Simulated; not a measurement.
# MgGa2S4, revPBE0: a self-consistent calculation at fixed positions

Program: an electronic-structure code (development build), plane waves with its own PAW datasets. The cell is a known structure type with other elements put in, at an estimated volume. It was generated, and needn't be a real material.

## Input

Lengths are in Å, energies in eV and positions fractional. Keys for the starting density, mixing and convergence are left out.

```yaml
crystal:
  lattice:
    - [0.0, 5.455107, 0.0]
    - [5.455107, 0.0, 0.0]
    - [2.727554, 2.727554, -5.068045]
  atoms:
    - { symbol: Mg, position: [0.0, 0.0, 0.0] }
    - { symbol: Ga, position: [0.5, 0.5, 0.0] }
    - { symbol: Ga, position: [0.75, 0.25, 0.5] }
    - { symbol: S, position: [0.4049, 0.4092, 0.7252] }
    - { symbol: S, position: [0.5908, 0.1301, 0.2748] }
    - { symbol: S, position: [0.8699, 0.8656, 0.7252] }
    - { symbol: S, position: [0.1344, 0.5951, 0.2748] }
kpoints:
  mp_grid: { grid: [2, 2, 2], shift: [0, 0, 0] }
magnetization:
  spin_polarized: false
scf:
  occupations: { method: cold, width: 0.287 }
hamiltonian:
  pseudopotentials: { kind: paw }
  xc: revpbe0
basis:
  ecutwfc: 420
```

## Result

The hybrid ran on the mesh above. Its free energy and density were then corrected to a 4×4×4 mesh, by adding the change that a revPBE run showed between the two meshes.

- Free energy: -13124.2112 eV per cell, -1874.8873 eV per atom (its zero depends on the PAW datasets)
- Valence electrons: 60
- k-points at the start of the run: 4
- Spin: not polarised

Electrons near each atom are the smooth valence density's integral over a sphere (radii in Å: Mg 1.40, Ga 1.40, S 1.32). The spheres may overlap, only waves up to 11 Å⁻¹ are summed, and the values aren't ionic charges.

| Atom | Electrons |
|---|---|
| Mg 1 | 8.98 |
| Ga 2 | 12.43 |
| Ga 3 | 12.43 |
| S 4 | 5.46 |
| S 5 | 5.46 |
| S 6 | 5.46 |
| S 7 | 5.46 |

Long-wave Fourier components of the smooth valence density, as the integral over the cell of the density times exp(-iG·r), in electrons:

| h k l | d, Å | Re | Im |
|---|---|---|---|
| 0 0 1 | 5.068 | 5.60 | 0.00 |
| 0 1 0 | 4.804 | -3.98 | -10.7 |
| 1 0 0 | 4.804 | -3.98 | 10.7 |
| 0 1 1 | 4.804 | -3.98 | 10.7 |
| 1 0 1 | 4.804 | -3.98 | -10.7 |
| 1 1 1 | 3.857 | 7.89 | 0.00 |
| 1 -1 0 | 3.857 | 7.89 | 0.00 |
| 1 1 0 | 3.069 | 25.4 | 10.9 |
| 1 1 2 | 3.069 | 25.4 | -10.9 |
| 1 -1 1 | 3.069 | 25.4 | 10.9 |
| 1 -1 -1 | 3.069 | 25.4 | -10.9 |
| 0 1 2 | 2.872 | -0.80 | -8.72 |
| 0 1 -1 | 2.872 | -0.80 | 8.72 |
| 1 0 2 | 2.872 | -0.80 | 8.72 |

This state isn't known to be the ground state.
